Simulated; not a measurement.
# Ni4Ho2, PBE +U: a self-consistent calculation at fixed positions

Program: an electronic-structure code (development build), plane waves with its own PAW datasets. The cell is a known structure type with other elements put in, then strained and with its atoms displaced. It was generated, and needn't be a real material.

## Input

Lengths are in Å, energies in eV and positions fractional. Keys for the starting density, mixing and convergence are left out.

```yaml
crystal:
  lattice:
    - [-0.00607, 3.467423, 3.458512]
    - [3.477832, -0.005, 3.457442]
    - [3.470193, 3.458714, 0.00264]
  atoms:
    - { symbol: Ni, position: [0.631151, 0.621473, 0.623472], spin: 2.0 }
    - { symbol: Ni, position: [0.120236, 0.631959, 0.632567], spin: 2.0 }
    - { symbol: Ni, position: [0.617697, 0.627256, 0.134707], spin: 2.0 }
    - { symbol: Ni, position: [0.62951, 0.124763, 0.626747], spin: 2.0 }
    - { symbol: Ho, position: [0.999633, 0.99193, 0.00691], spin: 4.0 }
    - { symbol: Ho, position: [0.261979, 0.252808, 0.239413], spin: 4.0 }
kpoints:
  mp_grid: { grid: [5, 5, 5], shift: [0.5, 0.5, 0.5] }
magnetization:
  spin_polarized: true
scf:
  occupations: { method: fermi_dirac }
hamiltonian:
  pseudopotentials: { kind: paw }
  xc: pbe
  hubbard:
    projectors: all-electron-ortho-atomic
    sites:
      - { species: Ho, l: f, u_eff: 5.75 }
      - { species: Ni, l: d, u_eff: 1.14 }
basis:
  ecutwfc: 420
```

## Result

- Free energy: -45996.1915 eV per cell, -7666.0319 eV per atom (its zero depends on the PAW datasets)
- Energy extrapolated to zero smearing: -45996.1437 eV per cell
- Valence electrons: 114
- k-points at the start of the run: 63
- Spin: collinear
- Total spin moment of the cell: about 8.1 μB

Electrons near each atom are the smooth valence density's integral over a sphere (radii in Å: Ni 1.38, Ho 1.40). The spheres may overlap, only waves up to 11 Å⁻¹ are summed, and the values aren't ionic charges. The spin moments are the program's own, from other spheres that don't overlap.

| Atom | Electrons | Spin moment, μB |
|---|---|---|
| Ni 1 | 18.07 | -0.04 |
| Ni 2 | 18.07 | -0.04 |
| Ni 3 | 18.08 | -0.04 |
| Ni 4 | 18.06 | -0.04 |
| Ho 5 | 19.00 | 4.04 |
| Ho 6 | 19.01 | 4.04 |

Long-wave Fourier components of the smooth valence density, as its integral over the cell times exp(-iG·r), in electrons:

| h k l | d, Å | Re | Im |
|---|---|---|---|
| 1 0 0 | 4.009 | -6.37 | 6.36 |
| 0 1 0 | 4.007 | -5.62 | 6.94 |
| 1 1 1 | 3.999 | -6.61 | -4.24 |
| 0 0 1 | 3.995 | -4.83 | 4.97 |
| 0 1 1 | 3.477 | 0.39 | -0.59 |
| 1 0 1 | 3.466 | -0.54 | -0.47 |
| 1 1 0 | 3.457 | 0.86 | 2.15 |
| 1 -1 0 | 2.459 | 22.8 | -1.75 |
| 1 2 1 | 2.452 | 22.7 | -1.37 |
| 1 0 -1 | 2.451 | 22.7 | -4.13 |
| 1 1 2 | 2.450 | 22.7 | -0.78 |
| 2 1 1 | 2.449 | 22.7 | -0.68 |
| 0 1 -1 | 2.446 | 22.6 | -0.41 |
| 0 2 1 | 2.097 | 24.8 | 25.6 |

This state isn't known to be the ground state. An open f shell has many self-consistent states, and a run often ends in a higher one.
